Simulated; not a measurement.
# Li2Nb2O6, PBE: a self-consistent calculation at fixed positions

Program: an electronic-structure code (development build), plane waves with its own PAW datasets. The cell is strained, with displaced atoms. It was generated, and needn't be a real material.

## Input

Lengths are in Å, energies in eV and positions fractional. Keys for the starting density, mixing and convergence are left out.

```yaml
crystal:
  lattice:
    - [5.188364, -0.002823, 0.015252]
    - [-2.596627, 4.500118, -0.002675]
    - [-2.581696, 1.505966, 4.528487]
  atoms:
    - { symbol: Li, position: [0.185814, 0.724979, 0.696708] }
    - { symbol: Li, position: [0.72556, 0.23732, 0.229082] }
    - { symbol: Nb, position: [0.955821, 0.041132, 0.983281] }
    - { symbol: Nb, position: [0.472651, 0.548513, 0.462244] }
    - { symbol: O, position: [0.096604, 0.239278, 0.240461] }
    - { symbol: O, position: [0.766766, 0.65672, 0.259893] }
    - { symbol: O, position: [0.305101, 0.850841, 0.221207] }
    - { symbol: O, position: [0.88937, 0.750847, 0.763389] }
    - { symbol: O, position: [0.249442, 0.346696, 0.735794] }
    - { symbol: O, position: [0.640213, 0.165774, 0.762901] }
kpoints:
  mp_grid: { grid: [4, 4, 4], shift: [0.5, 0.0, 0.5] }
magnetization:
  spin_polarized: false
scf:
  occupations: { method: fermi_dirac }
  lower_state_search: "off"
hamiltonian:
  pseudopotentials: { kind: paw }
  xc: pbe
basis:
  ecutwfc: 420
```

## Result

- Free energy: -12927.2443 eV per cell, -1292.7244 eV per atom (its zero depends on the PAW datasets)
- Energy extrapolated to zero smearing: -12927.2443 eV per cell
- Valence electrons: 68
- k-points at the start of the run: 32
- Spin: not polarised

Electrons near each atom are the smooth valence density's integral over a sphere (radii in Å: Li 1.40, Nb 1.40, O 0.95). The spheres may overlap, only waves up to 11 Å⁻¹ are summed, and the values aren't ionic charges.

| Atom | Electrons |
|---|---|
| Li 1 | 3.32 |
| Li 2 | 3.12 |
| Nb 3 | 12.81 |
| Nb 4 | 12.18 |
| O 5 | 5.87 |
| O 6 | 5.79 |
| O 7 | 5.84 |
| O 8 | 5.69 |
| O 9 | 5.80 |
| O 10 | 5.88 |

Long-wave Fourier components of the smooth valence density, as its integral over the cell times exp(-iG·r), in electrons:

| h k l | d, Å | Re | Im |
|---|---|---|---|
| 0 0 1 | 4.534 | 1.14 | -1.17 |
| 1 0 0 | 4.274 | 4.26 | 0.59 |
| 0 1 0 | 4.268 | 0.17 | 0.25 |
| 1 -1 -1 | 4.264 | -3.16 | 0.93 |
| 1 -1 0 | 3.758 | 14.8 | 4.72 |
| 0 1 1 | 3.756 | 20.1 | -3.43 |
| 1 0 -1 | 3.738 | 16.5 | 2.68 |
| 1 0 1 | 2.720 | 10.0 | 4.19 |
| 0 1 -1 | 2.710 | 9.57 | -4.47 |
| 1 -1 -2 | 2.707 | 9.40 | 2.21 |
| 1 -2 -1 | 2.598 | 2.87 | 4.27 |
| 1 1 0 | 2.595 | 6.34 | 1.17 |
| 2 -1 -1 | 2.594 | -1.56 | 5.00 |
| 1 -1 1 | 2.332 | 0.58 | -0.28 |

This state isn't known to be the ground state.
